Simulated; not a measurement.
# Cl6RhPt, PBE: a self-consistent calculation at fixed positions

Program: an electronic-structure code (development build), plane waves with its own PAW datasets. The cell is a known structure type with other elements put in, at an estimated volume. It was generated, and needn't be a real material.

## Input

Lengths are in Å, energies in eV and positions fractional. Keys for the starting density, mixing and convergence are left out.

```yaml
crystal:
  lattice:
    - [6.224868, 0.0, 0.0]
    - [-3.112434, 5.390896, 0.0]
    - [-3.112434, 1.796965, 5.9285]
  atoms:
    - { symbol: Cl, position: [0.248, 0.085, 0.787] }
    - { symbol: Cl, position: [0.915, 0.376, 0.787] }
    - { symbol: Cl, position: [0.624, 0.752, 0.787] }
    - { symbol: Cl, position: [0.752, 0.915, 0.213] }
    - { symbol: Cl, position: [0.085, 0.624, 0.213] }
    - { symbol: Cl, position: [0.376, 0.248, 0.213] }
    - { symbol: Rh, position: [0.5, 0.5, 0.5] }
    - { symbol: Pt, position: [0.0, 0.0, 0.0] }
kpoints:
  mp_grid: { grid: [4, 4, 3], shift: [0.5, 0.5, 0.5] }
magnetization:
  spin_polarized: false
scf:
  occupations: { method: fermi_dirac }
  lower_state_search: "off"
hamiltonian:
  pseudopotentials: { kind: paw }
  xc: pbe
basis:
  ecutwfc: 420
```

## Result

- Free energy: -25404.5858 eV per cell, -3175.5732 eV per atom (its zero depends on the PAW datasets)
- Energy extrapolated to zero smearing: -25404.4852 eV per cell
- Valence electrons: 77
- k-points at the start of the run: 24
- Spin: not polarised

Electrons near each atom are the smooth valence density's integral over a sphere (radii in Å: Cl 1.28, Rh 1.40, Pt 1.40). The spheres may overlap, only waves up to 11 Å⁻¹ are summed, and the values aren't ionic charges.

| Atom | Electrons |
|---|---|
| Cl 1 | 6.19 |
| Cl 2 | 6.19 |
| Cl 3 | 6.19 |
| Cl 4 | 6.19 |
| Cl 5 | 6.19 |
| Cl 6 | 6.19 |
| Rh 7 | 15.61 |
| Pt 8 | 17.20 |

Long-wave Fourier components of the smooth valence density, as its integral over the cell times exp(-iG·r), in electrons:

| h k l | d, Å | Re | Im |
|---|---|---|---|
| 0 0 1 | 5.928 | 8.73 | 0.00 |
| 1 0 0 | 5.159 | 2.36 | 0.00 |
| 1 -1 -1 | 5.159 | 2.36 | 0.00 |
| 0 1 0 | 5.159 | 2.36 | 0.00 |
| 0 1 1 | 4.610 | 30.1 | 0.00 |
| 1 0 -1 | 4.610 | 30.1 | 0.00 |
| 1 -1 0 | 4.610 | 30.1 | 0.00 |
| 0 1 -1 | 3.430 | 22.0 | 0.00 |
| 1 0 1 | 3.430 | 22.0 | 0.00 |
| 1 -1 -2 | 3.430 | 22.0 | 0.00 |
| 1 1 0 | 3.112 | 11.4 | 0.00 |
| 1 -2 -1 | 3.112 | 11.4 | 0.00 |
| 2 -1 -1 | 3.112 | 11.4 | 0.00 |
| 0 1 2 | 2.969 | -0.35 | 0.00 |

This state isn't known to be the ground state.
